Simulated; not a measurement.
# Ge8Tb4Pt4, BLYP: a self-consistent calculation at fixed positions

Program: an electronic-structure code (development build), plane waves with its own PAW datasets. The cell matches entry 1526081 of the Crystallography Open Database, at 0.980 times its volume per atom.

## Input

Lengths are in Å, energies in eV and positions fractional. Keys for the starting density, mixing and convergence are left out.

```yaml
crystal:
  lattice:
    - [-2.1526134, 8.10632285, 4.32956414]
    - [2.1526134, -8.10632285, 4.32956414]
    - [2.1526134, 8.10632285, -4.32956414]
  atoms:
    - { symbol: Ge, position: [0.5868, 0.0, 0.5868] }
    - { symbol: Ge, position: [0.4132, 0.0, 0.4132] }
    - { symbol: Ge, position: [0.6514, 0.8531, 0.7983] }
    - { symbol: Ge, position: [0.0548, 0.8531, 0.2017] }
    - { symbol: Ge, position: [0.3486, 0.1469, 0.2017] }
    - { symbol: Ge, position: [0.9452, 0.1469, 0.7983] }
    - { symbol: Tb, position: [0.248, 0.248, 0.0] }
    - { symbol: Tb, position: [0.752, 0.752, 0.0] }
    - { symbol: Pt, position: [0.4053, 0.7556, 0.6497] }
    - { symbol: Pt, position: [0.1059, 0.7556, 0.3503] }
    - { symbol: Pt, position: [0.5947, 0.2444, 0.3503] }
    - { symbol: Pt, position: [0.8941, 0.2444, 0.6497] }
    - { symbol: Ge, position: [0.0748, 0.5, 0.5748] }
    - { symbol: Ge, position: [0.9252, 0.5, 0.4252] }
    - { symbol: Tb, position: [0.6926, 0.5, 0.1926] }
    - { symbol: Tb, position: [0.3074, 0.5, 0.8074] }
kpoints:
  mp_grid: { grid: [3, 5, 4], shift: [0.5, 0.5, 0.0] }
magnetization:
  spin_polarized: false
scf:
  occupations: { method: fermi_dirac, width: 0.0654 }
  lower_state_search: "off"
hamiltonian:
  pseudopotentials: { kind: paw }
  xc: blyp
basis:
  ecutwfc: 420
```

## Result

- Free energy: -124489.3119 eV per cell, -7780.5820 eV per atom (its zero depends on the PAW datasets)
- Energy extrapolated to zero smearing: -124489.0416 eV per cell
- Valence electrons: 260
- k-points at the start of the run: 31
- Spin: not polarised

Electrons near each atom are the smooth valence density's integral over a sphere (radii in Å: Ge 1.40, Tb 1.40, Pt 1.40). The spheres may overlap, only waves up to 11 Å⁻¹ are summed, and the values aren't ionic charges.

| Atom | Electrons |
|---|---|
| Ge 1 | 13.47 |
| Ge 2 | 13.47 |
| Ge 3 | 13.29 |
| Ge 4 | 13.29 |
| Ge 5 | 13.29 |
| Ge 6 | 13.29 |
| Tb 7 | 16.80 |
| Tb 8 | 16.80 |
| Pt 9 | 17.36 |
| Pt 10 | 17.36 |
| Pt 11 | 17.36 |
| Pt 12 | 17.36 |
| Ge 13 | 13.11 |
| Ge 14 | 13.11 |
| Tb 15 | 17.10 |
| Tb 16 | 17.10 |

Long-wave Fourier components of the smooth valence density, as its integral over the cell times exp(-iG·r), in electrons:

| h k l | d, Å | Re | Im |
|---|---|---|---|
| 1 -1 1 | 8.106 | -27.3 | 0.00 |
| 0 1 -1 | 7.638 | -2.84 | 0.00 |
| 1 0 0 | 7.638 | -2.84 | 0.00 |
| 1 -2 2 | 4.585 | 11.8 | 0.00 |
| 2 -1 1 | 4.585 | 11.8 | 0.00 |
| 1 1 -1 | 4.330 | -22.2 | 0.00 |
| 0 0 1 | 4.161 | -19.8 | 0.00 |
| 1 -1 0 | 4.161 | -19.8 | 0.00 |
| 2 -2 2 | 4.053 | -16.4 | 0.00 |
| 0 1 0 | 3.855 | 1.25 | 0.00 |
| 1 0 -1 | 3.855 | 1.25 | 0.00 |
| 0 2 -2 | 3.819 | 0.95 | 0.00 |
| 2 0 0 | 3.819 | 0.96 | 0.00 |
| 0 1 -2 | 3.481 | -4.26 | 0.00 |

This state isn't known to be the ground state.
